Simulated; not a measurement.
# La3Br3Cu, PBE with spin-orbit coupling: a self-consistent calculation at fixed positions

Program: an electronic-structure code (development build), plane waves with its own PAW datasets. The cell is a known structure type with other elements put in, at an estimated volume. It was generated, and needn't be a real material.

## Input

Lengths are in Å, energies in eV and positions fractional. Keys for the starting density, mixing and convergence are left out.

```yaml
crystal:
  lattice:
    - [5.99556997, 0.0, 0.0]
    - [0.0, 5.99556997, 0.0]
    - [0.0, 0.0, 5.99556997]
  atoms:
    - { symbol: La, position: [0.5, 0.5, 0.0] }
    - { symbol: La, position: [0.0, 0.5, 0.5] }
    - { symbol: La, position: [0.5, 0.0, 0.5] }
    - { symbol: Br, position: [0.5, 0.0, 0.0] }
    - { symbol: Br, position: [0.0, 0.5, 0.0] }
    - { symbol: Br, position: [0.0, 0.0, 0.5] }
    - { symbol: Cu, position: [0.5, 0.5, 0.5], spin: 1, spin_axis: [0.0, 0.0, 1.0] }
kpoints:
  mp_grid: { grid: [3, 3, 3], shift: [0.5, 0.5, 0.5] }
magnetization:
  noncollinear: true
  spin_orbit: true
scf:
  occupations: { method: fermi_dirac }
hamiltonian:
  pseudopotentials: { kind: paw_fr }
  xc: pbe
basis:
  ecutwfc: 420
```

## Result

- Free energy: -33750.8633 eV per cell, -4821.5519 eV per atom (its zero depends on the PAW datasets)
- Energy extrapolated to zero smearing: -33750.7683 eV per cell
- Valence electrons: 73
- k-points at the start of the run: 6
- Spin: spinor wavefunctions, with every site's spin moment under 0.01 μB

Electrons near each atom are the smooth valence density's integral over a sphere (radii in Å: La 1.40, Br 1.40, Cu 1.40). The spheres may overlap, only waves up to 11 Å⁻¹ are summed, and the values aren't ionic charges.

| Atom | Electrons |
|---|---|
| La 1 | 8.22 |
| La 2 | 8.22 |
| La 3 | 8.22 |
| Br 4 | 6.19 |
| Br 5 | 6.19 |
| Br 6 | 6.19 |
| Cu 7 | 18.55 |

Long-wave Fourier components of the smooth valence density, as its integral over the cell times exp(-iG·r), in electrons:

| h k l | d, Å | Re | Im |
|---|---|---|---|
| 0 0 1 | 5.996 | -20.5 | 0.00 |
| 0 1 0 | 5.996 | -20.5 | 0.00 |
| 1 0 0 | 5.996 | -20.5 | 0.00 |
| 0 1 1 | 4.239 | 5.92 | 0.00 |
| 0 1 -1 | 4.239 | 5.92 | 0.00 |
| 1 0 1 | 4.239 | 5.92 | 0.00 |
| 1 0 -1 | 4.239 | 5.92 | 0.00 |
| 1 1 0 | 4.239 | 5.92 | 0.00 |
| 1 -1 0 | 4.239 | 5.92 | 0.00 |
| 1 1 1 | 3.462 | -11.3 | 0.00 |
| 1 1 -1 | 3.462 | -11.3 | 0.00 |
| 1 -1 1 | 3.462 | -11.3 | 0.00 |
| 1 -1 -1 | 3.462 | -11.3 | 0.00 |
| 0 0 2 | 2.998 | 35.0 | 0.00 |

This state isn't known to be the ground state.
